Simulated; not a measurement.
# SnF3, PBE: a self-consistent calculation at fixed positions

Program: an electronic-structure code (development build), plane waves with its own PAW datasets. The cell is a crystal's, with a point defect. It was generated, and needn't be a real material.

## Input

Lengths are in Å, energies in eV and positions fractional. Keys for the starting density, mixing and convergence are left out.

```yaml
crystal:
  lattice:
    - [-0.053894, 3.973249, 0.009158]
    - [3.834747, -0.053894, -0.036616]
    - [1.926274, 1.950712, -3.961489]
  atoms:
    - { symbol: Sn, position: [0.968313, 0.99536, 0.007974] }
    - { symbol: F, position: [0.757206, 0.750188, 0.458481] }
    - { symbol: F, position: [0.558021, 0.029852, 0.971479] }
    - { symbol: F, position: [0.027034, 0.502681, 0.987959] }
kpoints:
  mp_grid: { grid: [5, 5, 5], shift: [0.0, 0.5, 0.0] }
magnetization:
  spin_polarized: false
scf:
  occupations: { method: fermi_dirac }
  lower_state_search: "off"
hamiltonian:
  pseudopotentials: { kind: paw }
  xc: pbe
basis:
  ecutwfc: 420
```

## Result

- Free energy: -8446.9747 eV per cell, -2111.7437 eV per atom (its zero depends on the PAW datasets)
- Energy extrapolated to zero smearing: -8446.9575 eV per cell
- Valence electrons: 35
- k-points at the start of the run: 63
- Spin: not polarised

Electrons near each atom are the smooth valence density's integral over a sphere (radii in Å: Sn 1.40, F 0.96). The spheres may overlap, only waves up to 11 Å⁻¹ are summed, and the values aren't ionic charges.

| Atom | Electrons |
|---|---|
| Sn 1 | 13.81 |
| F 2 | 6.83 |
| F 3 | 6.90 |
| F 4 | 6.84 |

Long-wave Fourier components of the smooth valence density, as its integral over the cell times exp(-iG·r), in electrons:

| h k l | d, Å | Re | Im |
|---|---|---|---|
| 0 0 1 | 3.947 | 15.8 | -0.41 |
| 1 0 0 | 3.554 | 9.50 | 8.78 |
| 1 0 1 | 3.542 | 10.4 | -3.93 |
| 0 1 1 | 3.474 | 10.5 | -6.24 |
| 0 1 0 | 3.423 | 8.83 | 5.10 |
| 1 -1 0 | 2.797 | 2.43 | 2.77 |
| 1 1 1 | 2.721 | 2.47 | 4.88 |
| 1 -1 -1 | 2.300 | -6.96 | 5.36 |
| 1 -1 1 | 2.265 | -7.27 | 0.14 |
| 1 1 2 | 2.251 | -6.75 | -0.22 |
| 1 1 0 | 2.230 | -6.68 | 4.73 |
| 1 0 -1 | 2.198 | 4.94 | -1.56 |
| 1 0 2 | 2.189 | 3.87 | 4.51 |
| 0 1 2 | 2.188 | 3.71 | 3.58 |

This state isn't known to be the ground state.
